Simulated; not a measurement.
# ZrS2Ge2, PBE: a self-consistent calculation at fixed positions

Program: an electronic-structure code (development build), plane waves with its own PAW datasets. The cell is a crystal's, with a point defect. It was generated, and needn't be a real material.

## Input

Lengths are in Å, energies in eV and positions fractional. Keys for the starting density, mixing and convergence are left out.

```yaml
crystal:
  lattice:
    - [3.590262, -0.002631, 0.00913]
    - [-0.002631, 3.549781, 0.003906]
    - [0.020191, 0.008638, 7.891567]
  atoms:
    - { symbol: Zr, position: [0.510522, 0.038437, 0.71076] }
    - { symbol: S, position: [0.972994, 0.518483, 0.608341] }
    - { symbol: S, position: [0.520857, 0.998412, 0.369585] }
    - { symbol: Ge, position: [0.029385, 0.991055, 0.993357] }
    - { symbol: Ge, position: [0.489719, 0.505613, 0.00291] }
kpoints:
  mp_grid: { grid: [5, 5, 3], shift: [0.5, 0.5, 0.0] }
magnetization:
  spin_polarized: false
scf:
  occupations: { method: cold, width: 0.0326 }
  lower_state_search: "off"
hamiltonian:
  pseudopotentials: { kind: paw }
  xc: pbe
basis:
  ecutwfc: 420
```

## Result

- Free energy: -14578.6440 eV per cell, -2915.7288 eV per atom (its zero depends on the PAW datasets)
- Energy extrapolated to zero smearing: -14578.6437 eV per cell
- Valence electrons: 52
- k-points at the start of the run: 38
- Spin: not polarised

Electrons near each atom are the smooth valence density's integral over a sphere (radii in Å: Zr 1.40, S 1.32, Ge 1.40). The spheres may overlap, only waves up to 11 Å⁻¹ are summed, and the values aren't ionic charges.

| Atom | Electrons |
|---|---|
| Zr 1 | 10.07 |
| S 2 | 5.35 |
| S 3 | 4.96 |
| Ge 4 | 13.09 |
| Ge 5 | 13.07 |

Long-wave Fourier components of the smooth valence density, as its integral over the cell times exp(-iG·r), in electrons:

| h k l | d, Å | Re | Im |
|---|---|---|---|
| 0 0 1 | 7.891 | 15.7 | 9.97 |
| 0 0 2 | 3.946 | 15.6 | -2.86 |
| 1 0 0 | 3.590 | -7.18 | -1.16 |
| 0 1 0 | 3.550 | 6.77 | -0.30 |
| 1 0 1 | 3.274 | 0.72 | -5.00 |
| 1 0 -1 | 3.262 | 1.52 | -1.60 |
| 0 1 1 | 3.240 | 0.04 | 3.71 |
| 0 1 -1 | 3.235 | -2.53 | -1.65 |
| 1 0 2 | 2.662 | 5.14 | -3.04 |
| 1 0 -2 | 2.649 | 4.30 | -2.02 |
| 0 1 2 | 2.642 | -5.16 | 4.64 |
| 0 1 -2 | 2.636 | -4.38 | -0.78 |
| 0 0 3 | 2.631 | 23.5 | -2.47 |
| 1 -1 0 | 2.526 | 8.85 | -2.29 |

This state isn't known to be the ground state.
